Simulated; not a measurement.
# Sn2F6, PBE: a self-consistent calculation at fixed positions

Program: an electronic-structure code (development build), plane waves with its own PAW datasets. The cell is strained, with displaced atoms. It was generated, and needn't be a real material.

## Input

Lengths are in Å, energies in eV and positions fractional. Keys for the starting density, mixing and convergence are left out.

```yaml
crystal:
  lattice:
    - [0.12194, 4.139415, 4.165832]
    - [4.317918, 0.147703, 4.140069]
    - [4.517822, 4.313557, -0.052202]
  atoms:
    - { symbol: Sn, position: [0.992553, 0.984481, 0.022545] }
    - { symbol: Sn, position: [0.494735, 0.525519, 0.508206] }
    - { symbol: F, position: [0.739186, 0.282127, 0.267911] }
    - { symbol: F, position: [0.263435, 0.725012, 0.277143] }
    - { symbol: F, position: [0.273281, 0.716031, 0.718696] }
    - { symbol: F, position: [0.736278, 0.261694, 0.72684] }
    - { symbol: F, position: [0.300698, 0.270751, 0.717566] }
    - { symbol: F, position: [0.698842, 0.728584, 0.277931] }
kpoints:
  mp_grid: { grid: [4, 4, 4], shift: [0.5, 0.5, 0.0] }
magnetization:
  spin_polarized: false
scf:
  occupations: { method: fermi_dirac, width: 0.0285 }
  lower_state_search: "off"
hamiltonian:
  pseudopotentials: { kind: paw }
  xc: pbe
basis:
  ecutwfc: 420
```

## Result

- Free energy: -16898.7924 eV per cell, -2112.3490 eV per atom (its zero depends on the PAW datasets)
- Energy extrapolated to zero smearing: -16898.7924 eV per cell
- Valence electrons: 70
- k-points at the start of the run: 32
- Spin: not polarised

Electrons near each atom are the smooth valence density's integral over a sphere (radii in Å: Sn 1.40, F 0.96). The spheres may overlap, only waves up to 11 Å⁻¹ are summed, and the values aren't ionic charges.

| Atom | Electrons |
|---|---|
| Sn 1 | 11.95 |
| Sn 2 | 14.19 |
| F 3 | 6.70 |
| F 4 | 6.78 |
| F 5 | 6.86 |
| F 6 | 6.78 |
| F 7 | 6.77 |
| F 8 | 6.91 |

Long-wave Fourier components of the smooth valence density, as its integral over the cell times exp(-iG·r), in electrons:

| h k l | d, Å | Re | Im |
|---|---|---|---|
| 0 0 1 | 5.040 | -6.49 | -1.03 |
| 1 1 1 | 4.959 | -8.05 | 1.69 |
| 1 0 0 | 4.775 | -6.42 | 0.20 |
| 0 1 0 | 4.738 | -5.64 | 2.49 |
| 0 1 1 | 4.347 | 33.4 | -2.50 |
| 1 1 0 | 4.178 | 33.4 | 0.28 |
| 1 0 1 | 4.144 | 32.5 | -0.74 |
| 1 1 2 | 3.119 | 6.39 | -3.39 |
| 1 0 -1 | 3.040 | 6.79 | 3.37 |
| 1 2 1 | 2.986 | 6.55 | -1.40 |
| 0 1 -1 | 2.950 | 5.68 | 0.20 |
| 2 1 1 | 2.934 | 6.81 | -1.58 |
| 1 -1 0 | 2.892 | 5.30 | 2.00 |
| 0 1 2 | 2.672 | 0.69 | 0.92 |

This state isn't known to be the ground state.
